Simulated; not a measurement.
# Hg3Sr3O6, r2SCAN: a self-consistent calculation at fixed positions

Program: an electronic-structure code (development build), plane waves with its own PAW datasets. The cell is strained, with displaced atoms. It was generated, and needn't be a real material.

## Input

Lengths are in Å, energies in eV and positions fractional. Keys for the starting density, mixing and convergence are left out.

```yaml
crystal:
  lattice:
    - [3.757472, 0.007834, -0.009948]
    - [-1.871952, 3.247793, 0.00101]
    - [-0.049286, -0.022679, 18.52434]
  atoms:
    - { symbol: Hg, position: [0.388636, 0.006233, 0.668266] }
    - { symbol: Hg, position: [0.001812, 0.375592, 0.335219] }
    - { symbol: Hg, position: [0.617628, 0.617276, 0.00416] }
    - { symbol: Sr, position: [0.36227, 0.006371, 0.168076] }
    - { symbol: Sr, position: [0.051506, 0.413434, 0.832689] }
    - { symbol: Sr, position: [0.647383, 0.621396, 0.503605] }
    - { symbol: O, position: [0.609476, 0.602115, 0.114542] }
    - { symbol: O, position: [0.381038, 0.043851, 0.765974] }
    - { symbol: O, position: [0.000155, 0.368529, 0.433586] }
    - { symbol: O, position: [0.600935, 0.610366, 0.903727] }
    - { symbol: O, position: [0.000476, 0.366235, 0.226432] }
    - { symbol: O, position: [0.347427, 0.98657, 0.561702] }
kpoints:
  mp_grid: { grid: [6, 6, 1], shift: [0.0, 0.5, 0.5] }
magnetization:
  spin_polarized: false
scf:
  occupations: { method: fermi_dirac }
  lower_state_search: "off"
hamiltonian:
  pseudopotentials: { kind: paw }
  xc: r2scan
basis:
  ecutwfc: 500
```

## Result

- Free energy: -55564.9019 eV per cell, -4630.4085 eV per atom (its zero depends on the PAW datasets)
- Energy extrapolated to zero smearing: -55564.9019 eV per cell
- Valence electrons: 126
- k-points at the start of the run: 18
- Spin: not polarised

Electrons near each atom are the smooth valence density's integral over a sphere (radii in Å: Hg 1.40, Sr 1.40, O 0.95). The spheres may overlap, only waves up to 11 Å⁻¹ are summed, and the values aren't ionic charges.

| Atom | Electrons |
|---|---|
| Hg 1 | 19.11 |
| Hg 2 | 19.04 |
| Hg 3 | 18.94 |
| Sr 4 | 8.30 |
| Sr 5 | 8.18 |
| Sr 6 | 8.18 |
| O 7 | 5.68 |
| O 8 | 5.81 |
| O 9 | 5.80 |
| O 10 | 5.77 |
| O 11 | 5.69 |
| O 12 | 5.71 |

Long-wave Fourier components of the smooth valence density, as the integral over the cell of the density times exp(-iG·r), in electrons:

| h k l | d, Å | Re | Im |
|---|---|---|---|
| 0 0 1 | 18.524 | -0.25 | -0.84 |
| 0 0 2 | 9.262 | -0.58 | -1.61 |
| 0 0 3 | 6.175 | 15.7 | -1.51 |
| 0 0 4 | 4.631 | -0.13 | 1.61 |
| 0 0 5 | 3.705 | 0.98 | 3.37 |
| 1 0 0 | 3.259 | -12.5 | -2.52 |
| 0 1 0 | 3.252 | -13.5 | -2.32 |
| 1 -1 0 | 3.248 | -9.71 | -1.07 |
| 1 0 -1 | 3.213 | -25.4 | 37.9 |
| 1 0 1 | 3.207 | -4.61 | -9.54 |
| 0 1 -1 | 3.204 | -5.83 | -6.93 |
| 0 1 1 | 3.201 | -23.5 | 38.2 |
| 1 -1 -1 | 3.201 | 7.97 | 1.14 |
| 1 -1 1 | 3.197 | 45.7 | 0.17 |

This state isn't known to be the ground state.
